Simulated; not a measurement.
# AgGa2S4, PBE: a self-consistent calculation at fixed positions

Program: an electronic-structure code (development build), plane waves with its own PAW datasets. The cell is a known structure type with other elements put in, then strained and with its atoms displaced. It was generated, and needn't be a real material.

## Input

Lengths are in Å, energies in eV and positions fractional. Keys for the starting density, mixing and convergence are left out.

```yaml
crystal:
  lattice:
    - [3.645489, 0.043407, 0.003866]
    - [-1.785153, 3.218459, 0.013615]
    - [0.012756, 0.059234, 12.476992]
  atoms:
    - { symbol: Ag, position: [0.091047, 0.09267, 0.485034] }
    - { symbol: Ga, position: [0.267218, 0.556662, 0.19238] }
    - { symbol: Ga, position: [0.607998, 0.308443, 0.788809] }
    - { symbol: S, position: [0.306669, 0.770553, 0.846063] }
    - { symbol: S, position: [0.708368, 0.287197, 0.130957] }
    - { symbol: S, position: [0.417874, 0.774754, 0.380246] }
    - { symbol: S, position: [0.696531, 0.376002, 0.605898] }
kpoints:
  mp_grid: { grid: [6, 6, 2], shift: [0.5, 0.0, 0.5] }
magnetization:
  spin_polarized: false
scf:
  occupations: { method: methfessel_paxton, width: 0.0152 }
  lower_state_search: "off"
hamiltonian:
  pseudopotentials: { kind: paw }
  xc: pbe
basis:
  ecutwfc: 420
```

## Result

- Free energy: -18764.6976 eV per cell, -2680.6711 eV per atom (its zero depends on the PAW datasets)
- Energy extrapolated to zero smearing: -18764.6976 eV per cell
- Valence electrons: 69
- k-points at the start of the run: 36
- Spin: not polarised

Electrons near each atom are the smooth valence density's integral over a sphere (radii in Å: Ag 1.40, Ga 1.40, S 1.32). The spheres may overlap, only waves up to 11 Å⁻¹ are summed, and the values aren't ionic charges.

| Atom | Electrons |
|---|---|
| Ag 1 | 18.15 |
| Ga 2 | 12.44 |
| Ga 3 | 12.66 |
| S 4 | 5.73 |
| S 5 | 5.64 |
| S 6 | 5.31 |
| S 7 | 5.30 |

Long-wave Fourier components of the smooth valence density, as its integral over the cell times exp(-iG·r), in electrons:

| h k l | d, Å | Re | Im |
|---|---|---|---|
| 0 0 1 | 12.476 | -12.5 | -1.13 |
| 0 0 2 | 6.238 | -2.80 | 0.78 |
| 0 0 3 | 4.159 | -33.1 | -7.98 |
| 0 1 0 | 3.239 | -3.00 | -11.8 |
| 1 0 0 | 3.209 | -2.53 | -9.11 |
| 1 -1 0 | 3.145 | -0.46 | -0.79 |
| 0 1 1 | 3.143 | -4.30 | 8.66 |
| 0 1 -1 | 3.128 | -22.9 | 2.24 |
| 0 0 4 | 3.119 | 8.23 | 3.92 |
| 1 0 1 | 3.113 | -24.6 | -1.82 |
| 1 0 -1 | 3.103 | 1.61 | 10.7 |
| 1 -1 -1 | 3.052 | -33.4 | 2.54 |
| 1 -1 1 | 3.048 | 2.93 | -1.07 |
| 0 1 2 | 2.886 | 17.0 | 6.30 |

This state isn't known to be the ground state.
